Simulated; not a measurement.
# Pb2V2O6, PBE: a self-consistent calculation at fixed positions

Program: an electronic-structure code (development build), plane waves with its own PAW datasets. The cell matches entry 4004042 of the Crystallography Open Database, at 0.964 times its volume per atom.

## Input

Lengths are in Å, energies in eV and positions fractional. Keys for the starting density, mixing and convergence are left out.

```yaml
crystal:
  lattice:
    - [3.75771951, 3.75771951, 0.0]
    - [0.0, 3.75771951, 4.62001009]
    - [3.75771951, 0.0, 4.62001009]
  atoms:
    - { symbol: Pb, position: [0.0, 0.0, 0.0] }
    - { symbol: Pb, position: [0.5, 0.5, 0.5] }
    - { symbol: V, position: [0.2166, 0.2834, 0.2834], spin: 2.0 }
    - { symbol: V, position: [0.7166, 0.7834, 0.7834], spin: -2.0 }
    - { symbol: O, position: [0.3949, 0.1051, 0.1051] }
    - { symbol: O, position: [0.8949, 0.6051, 0.6051] }
    - { symbol: O, position: [0.40555, 0.59445, 0.09445] }
    - { symbol: O, position: [0.90555, 0.09445, 0.59445] }
    - { symbol: O, position: [0.40555, 0.09445, 0.59445] }
    - { symbol: O, position: [0.90555, 0.59445, 0.09445] }
kpoints:
  mp_grid: { grid: [4, 4, 4], shift: [0.0, 0.5, 0.5] }
magnetization:
  spin_polarized: true
scf:
  occupations: { method: fermi_dirac, width: 0.1467 }
hamiltonian:
  pseudopotentials: { kind: paw }
  xc: pbe
basis:
  ecutwfc: 420
```

## Result

- Free energy: -33046.0294 eV per cell, -3304.6029 eV per atom (its zero depends on the PAW datasets)
- Energy extrapolated to zero smearing: -33045.9384 eV per cell
- Valence electrons: 90
- k-points at the start of the run: 11
- Spin: collinear
- Total spin moment of the cell: about 0.0 μB

Electrons near each atom are the smooth valence density's integral over a sphere (radii in Å: Pb 1.40, V 1.40, O 0.95). The spheres may overlap, only waves up to 11 Å⁻¹ are summed, and the values aren't ionic charges. The spin moments are the program's own, from other spheres that don't overlap.

| Atom | Electrons | Spin moment, μB |
|---|---|---|
| Pb 1 | 11.97 | 0.00 |
| Pb 2 | 11.97 | 0.00 |
| V 3 | 13.65 | 0.60 |
| V 4 | 13.65 | -0.60 |
| O 5 | 5.72 | -0.04 |
| O 6 | 5.72 | 0.04 |
| O 7 | 5.73 | 0.00 |
| O 8 | 5.73 | 0.00 |
| O 9 | 5.73 | 0.00 |
| O 10 | 5.73 | 0.00 |

Long-wave Fourier components of the smooth valence density, as its integral over the cell times exp(-iG·r), in electrons:

| h k l | d, Å | Re | Im |
|---|---|---|---|
| 0 1 1 | 4.620 | -3.79 | 17.9 |
| 1 0 1 | 3.758 | -10.6 | 0.00 |
| 1 1 0 | 3.758 | -10.6 | 0.00 |
| 1 0 -1 | 2.915 | 27.2 | -1.89 |
| 1 1 2 | 2.915 | 27.2 | 1.89 |
| 1 -1 0 | 2.915 | 27.2 | -1.89 |
| 1 2 1 | 2.915 | 27.2 | 1.89 |
| 0 1 -1 | 2.657 | 19.7 | 0.00 |
| 2 1 1 | 2.657 | 19.7 | 0.00 |
| 0 2 2 | 2.310 | 3.00 | -23.6 |
| 0 0 2 | 2.303 | 5.84 | -15.1 |
| 0 2 0 | 2.303 | 5.84 | -15.1 |
| 2 0 0 | 2.303 | 5.84 | 15.1 |
| 2 2 2 | 2.303 | 5.84 | -15.1 |

This state isn't known to be the ground state.
